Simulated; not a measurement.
# HBr, LDA: a self-consistent calculation at fixed positions

Program: an electronic-structure code (development build), plane waves with its own PAW datasets. The cell is a known structure type with other elements put in, then strained and with its atoms displaced. It was generated, and needn't be a real material.

## Input

Lengths are in Å, energies in eV and positions fractional. Keys for the starting density, mixing and convergence are left out.

```yaml
crystal:
  lattice:
    - [0.050821, 2.954734, 3.01048]
    - [2.801452, 0.118047, 2.943253]
    - [2.777406, 2.863462, 0.142093]
  atoms:
    - { symbol: H, position: [0.000841, 0.03139, 0.965417] }
    - { symbol: Br, position: [0.550869, 0.41858, 0.473124] }
kpoints:
  mp_grid: { grid: [5, 6, 6], shift: [0.5, 0.5, 0.5] }
magnetization:
  spin_polarized: false
scf:
  occupations: { method: gaussian, width: 0.0149 }
  lower_state_search: "off"
hamiltonian:
  pseudopotentials: { kind: paw }
  xc: lda
basis:
  ecutwfc: 420
```

## Result

- Free energy: -2707.4231 eV per cell, -1353.7115 eV per atom (its zero depends on the PAW datasets)
- Energy extrapolated to zero smearing: -2707.4231 eV per cell
- Valence electrons: 8
- k-points at the start of the run: 90
- Spin: not polarised

Electrons near each atom are the smooth valence density's integral over a sphere (radii in Å: H 0.66, Br 1.40). The spheres may overlap, only waves up to 11 Å⁻¹ are summed, and the values aren't ionic charges.

| Atom | Electrons |
|---|---|
| H 1 | 0.31 |
| Br 2 | 5.79 |

Long-wave Fourier components of the smooth valence density, as its integral over the cell times exp(-iG·r), in electrons:

| h k l | d, Å | Re | Im |
|---|---|---|---|
| 1 1 1 | 3.393 | -2.70 | -1.24 |
| 1 0 0 | 3.313 | -2.64 | 1.07 |
| 0 1 0 | 3.216 | -2.25 | -1.68 |
| 0 0 1 | 3.180 | -2.59 | -0.43 |
| 1 1 0 | 2.899 | 2.93 | 0.39 |
| 1 0 1 | 2.844 | 2.84 | -0.27 |
| 0 1 1 | 2.763 | 2.24 | 1.47 |
| 2 1 1 | 2.108 | 1.22 | 0.04 |
| 1 2 1 | 2.027 | 0.75 | 0.56 |
| 1 1 2 | 1.990 | 0.87 | 0.41 |
| 1 0 -1 | 1.975 | 0.85 | -0.36 |
| 1 -1 0 | 1.974 | 0.69 | -0.46 |
| 0 1 -1 | 1.961 | 0.81 | 0.12 |
| 2 2 1 | 1.788 | -0.13 | -0.22 |

This state isn't known to be the ground state.
